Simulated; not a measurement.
# Mg6In6, PBE: a self-consistent calculation at fixed positions

Program: an electronic-structure code (development build), plane waves with its own PAW datasets. The cell is a slab in vacuum. It was generated, and needn't be a real material.

## Input

Lengths are in Å, energies in eV and positions fractional. Keys for the starting density, mixing and convergence are left out.

```yaml
crystal:
  lattice:
    - [4.350834, 0.0, 0.0]
    - [-0.025196, 6.34213, 0.0]
    - [0.0, 0.0, 18.759583]
  atoms:
    - { symbol: Mg, position: [0.53752, 0.376107, 0.127304] }
    - { symbol: Mg, position: [0.466303, 0.878957, 0.298233] }
    - { symbol: Mg, position: [0.512892, 0.377671, 0.470428] }
    - { symbol: Mg, position: [0.514962, 0.877293, 0.124629] }
    - { symbol: Mg, position: [0.469547, 0.374448, 0.298978] }
    - { symbol: Mg, position: [0.480221, 0.877998, 0.470152] }
    - { symbol: In, position: [0.98755, 0.134533, 0.036194] }
    - { symbol: In, position: [0.004827, 0.630578, 0.214452] }
    - { symbol: In, position: [0.007108, 0.131397, 0.38392] }
    - { symbol: In, position: [0.005911, 0.621874, 0.044797] }
    - { symbol: In, position: [0.007223, 0.135542, 0.210249] }
    - { symbol: In, position: [0.0091, 0.618119, 0.382599] }
kpoints:
  mp_grid: { grid: [4, 3, 1], shift: [0.0, 0.5, 0.0] }
magnetization:
  spin_polarized: false
scf:
  occupations: { method: fermi_dirac, width: 0.0113 }
  lower_state_search: "off"
hamiltonian:
  pseudopotentials: { kind: paw }
  xc: pbe
basis:
  ecutwfc: 420
```

## Result

- Free energy: -45128.5137 eV per cell, -3760.7095 eV per atom (its zero depends on the PAW datasets)
- Energy extrapolated to zero smearing: -45128.5102 eV per cell
- Valence electrons: 138
- k-points at the start of the run: 7
- Spin: not polarised

Electrons near each atom are the smooth valence density's integral over a sphere (radii in Å: Mg 1.40, In 1.40). The spheres may overlap, only waves up to 11 Å⁻¹ are summed, and the values aren't ionic charges.

| Atom | Electrons |
|---|---|
| Mg 1 | 8.91 |
| Mg 2 | 8.90 |
| Mg 3 | 8.79 |
| Mg 4 | 8.86 |
| Mg 5 | 8.93 |
| Mg 6 | 8.78 |
| In 7 | 11.38 |
| In 8 | 11.52 |
| In 9 | 11.49 |
| In 10 | 11.42 |
| In 11 | 11.51 |
| In 12 | 11.50 |

Long-wave Fourier components of the smooth valence density, as the integral over the cell of the density times exp(-iG·r), in electrons:

| h k l | d, Å | Re | Im |
|---|---|---|---|
| 0 0 1 | 18.760 | 0.30 | -84.9 |
| 0 0 2 | 9.380 | 3.98 | 0.14 |
| 0 1 0 | 6.342 | -1.36 | -1.78 |
| 0 0 3 | 6.253 | 0.95 | -27.7 |
| 0 1 1 | 6.008 | -0.46 | 0.93 |
| 0 1 -1 | 6.008 | 0.69 | -1.49 |
| 0 1 2 | 5.254 | 0.99 | -0.63 |
| 0 1 -2 | 5.254 | -0.32 | -0.96 |
| 0 0 4 | 4.690 | 3.82 | -0.41 |
| 0 1 3 | 4.453 | -0.22 | 0.21 |
| 0 1 -3 | 4.453 | -0.02 | -1.67 |
| 1 0 0 | 4.351 | 10.2 | -2.30 |
| 1 0 1 | 4.238 | 15.5 | -2.79 |
| 1 0 -1 | 4.238 | 20.6 | 11.1 |

This state isn't known to be the ground state.
